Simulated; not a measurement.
# In2Li2O4, B3LYP: a self-consistent calculation at fixed positions

Program: an electronic-structure code (development build), plane waves with its own PAW datasets. The cell is strained, with displaced atoms. It was generated, and needn't be a real material.

## Input

Lengths are in Å, energies in eV and positions fractional. Keys for the starting density, mixing and convergence are left out.

```yaml
crystal:
  lattice:
    - [-0.055017, 4.649749, -0.01092]
    - [4.429119, -0.055017, 0.018126]
    - [2.167699, 2.309024, -4.718206]
  atoms:
    - { symbol: In, position: [0.980966, 0.974381, 0.045675] }
    - { symbol: In, position: [0.719377, 0.23327, 0.530734] }
    - { symbol: Li, position: [0.481881, 0.527418, 0.021161] }
    - { symbol: Li, position: [0.255429, 0.763268, 0.487309] }
    - { symbol: O, position: [0.260323, 0.218088, 0.527317] }
    - { symbol: O, position: [0.030005, 0.539206, 0.009703] }
    - { symbol: O, position: [0.554039, 0.012422, 0.921101] }
    - { symbol: O, position: [0.794782, 0.828245, 0.43758] }
kpoints:
  mp_grid: { grid: [3, 3, 2], shift: [0, 0, 0] }
magnetization:
  spin_polarized: false
scf:
  occupations: { method: fermi_dirac }
hamiltonian:
  pseudopotentials: { kind: paw }
  xc: b3lyp
basis:
  ecutwfc: 420
```

## Result

The hybrid ran on the mesh above. Its free energy and density were then corrected to a 4×5×4 mesh, by adding the change that a BLYP run showed between the two meshes.

- Free energy: -13914.2390 eV per cell, -1739.2799 eV per atom (its zero depends on the PAW datasets)
- Valence electrons: 56
- k-points at the start of the run: 10
- Spin: not polarised

Electrons near each atom are the smooth valence density's integral over a sphere (radii in Å: In 1.40, Li 1.40, O 0.95). The spheres may overlap, only waves up to 11 Å⁻¹ are summed, and the values aren't ionic charges.

| Atom | Electrons |
|---|---|
| In 1 | 11.82 |
| In 2 | 11.87 |
| Li 3 | 2.89 |
| Li 4 | 2.72 |
| O 5 | 5.64 |
| O 6 | 5.67 |
| O 7 | 5.78 |
| O 8 | 5.82 |

Long-wave Fourier components of the smooth valence density, as the integral over the cell of the density times exp(-iG·r), in electrons:

| h k l | d, Å | Re | Im |
|---|---|---|---|
| 0 0 1 | 4.722 | -0.40 | -0.24 |
| 1 0 1 | 4.178 | 8.72 | -10.9 |
| 1 0 0 | 4.163 | 6.63 | 8.39 |
| 0 1 0 | 4.022 | 11.8 | -4.83 |
| 0 1 1 | 3.997 | 6.89 | 10.3 |
| 1 -1 0 | 3.246 | -0.16 | 0.14 |
| 1 1 1 | 3.168 | 0.24 | -1.20 |
| 1 -1 1 | 2.686 | 1.03 | -3.98 |
| 1 -1 -1 | 2.663 | 0.87 | 7.78 |
| 1 1 0 | 2.634 | 1.64 | 9.30 |
| 1 1 2 | 2.628 | 1.22 | -2.30 |
| 1 0 2 | 2.612 | 2.67 | -1.80 |
| 1 0 -1 | 2.601 | 5.34 | 1.20 |
| 0 1 -1 | 2.575 | -3.18 | 7.20 |

This state isn't known to be the ground state.
